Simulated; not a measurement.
# Cr4O4Br4, PBE +U: a self-consistent calculation at fixed positions

Program: an electronic-structure code (development build), plane waves with its own PAW datasets. The cell matches entry 1534386 of the Crystallography Open Database, at 0.988 times its volume per atom.

## Input

Lengths are in Å, energies in eV and positions fractional. Keys for the starting density, mixing and convergence are left out.

```yaml
crystal:
  lattice:
    - [3.84791336, 0.0, 8.32735068]
    - [0.0, 3.21937768, 0.0]
    - [3.84791336, 0.0, -8.32735068]
  atoms:
    - { symbol: Cr, position: [0.176, 0.25, 0.074], spin: 3.0 }
    - { symbol: Cr, position: [0.676, 0.25, 0.574], spin: 3.0 }
    - { symbol: Cr, position: [0.324, 0.75, 0.426], spin: 3.0 }
    - { symbol: Cr, position: [0.824, 0.75, 0.926], spin: 3.0 }
    - { symbol: O, position: [0.1075, 0.75, 0.1425] }
    - { symbol: O, position: [0.6075, 0.75, 0.6425] }
    - { symbol: O, position: [0.3925, 0.25, 0.3575] }
    - { symbol: O, position: [0.8925, 0.25, 0.8575] }
    - { symbol: Br, position: [0.285, 0.75, 0.965] }
    - { symbol: Br, position: [0.785, 0.75, 0.465] }
    - { symbol: Br, position: [0.215, 0.25, 0.535] }
    - { symbol: Br, position: [0.715, 0.25, 0.035] }
kpoints:
  mp_grid: { grid: [3, 6, 3], shift: [0.0, 0.5, 0.0] }
magnetization:
  spin_polarized: true
scf:
  occupations: { method: fermi_dirac }
hamiltonian:
  pseudopotentials: { kind: paw }
  xc: pbe
  hubbard:
    projectors: all-electron-ortho-atomic
    sites: [{ species: Cr, l: d, u_eff: 5.4 }]
basis:
  ecutwfc: 420
```

## Result

- Free energy: -26907.6378 eV per cell, -2242.3032 eV per atom (its zero depends on the PAW datasets)
- Energy extrapolated to zero smearing: -26907.6378 eV per cell
- Valence electrons: 108
- k-points at the start of the run: 12
- Spin: collinear
- Total spin moment of the cell: about 12.0 μB

Electrons near each atom are the smooth valence density's integral over a sphere (radii in Å: Cr 1.40, O 0.95, Br 1.40). The spheres may overlap, only waves up to 11 Å⁻¹ are summed, and the values aren't ionic charges. The spin moments are the program's own, from other spheres that don't overlap.

| Atom | Electrons | Spin moment, μB |
|---|---|---|
| Cr 1 | 13.85 | 2.53 |
| Cr 2 | 13.85 | 2.53 |
| Cr 3 | 13.85 | 2.53 |
| Cr 4 | 13.85 | 2.53 |
| O 5 | 5.81 | -0.08 |
| O 6 | 5.81 | -0.08 |
| O 7 | 5.81 | -0.08 |
| O 8 | 5.81 | -0.08 |
| Br 9 | 6.21 | -0.06 |
| Br 10 | 6.21 | -0.06 |
| Br 11 | 6.21 | -0.06 |
| Br 12 | 6.21 | -0.06 |

Long-wave Fourier components of the smooth valence density, as its integral over the cell times exp(-iG·r), in electrons:

| h k l | d, Å | Re | Im |
|---|---|---|---|
| 1 0 -1 | 8.327 | 53.8 | 0.00 |
| 2 0 -2 | 4.164 | 19.7 | 0.00 |
| 0 0 2 | 3.493 | 33.0 | 0.00 |
| 2 0 0 | 3.493 | -33.0 | 0.00 |
| 1 1 -1 | 3.003 | -15.6 | 0.00 |
| 1 -1 -1 | 3.003 | 15.6 | 0.00 |
| 3 0 -1 | 2.826 | -19.2 | 0.00 |
| 1 0 -3 | 2.826 | 19.2 | 0.00 |
| 3 0 -3 | 2.776 | 10.9 | 0.00 |
| 2 1 -2 | 2.547 | -44.6 | 0.00 |
| 2 -1 -2 | 2.547 | 44.6 | 0.00 |
| 1 1 1 | 2.469 | -9.49 | 0.00 |
| 1 -1 1 | 2.469 | 9.49 | 0.00 |
| 0 1 2 | 2.367 | -13.1 | 0.00 |

This state isn't known to be the ground state.
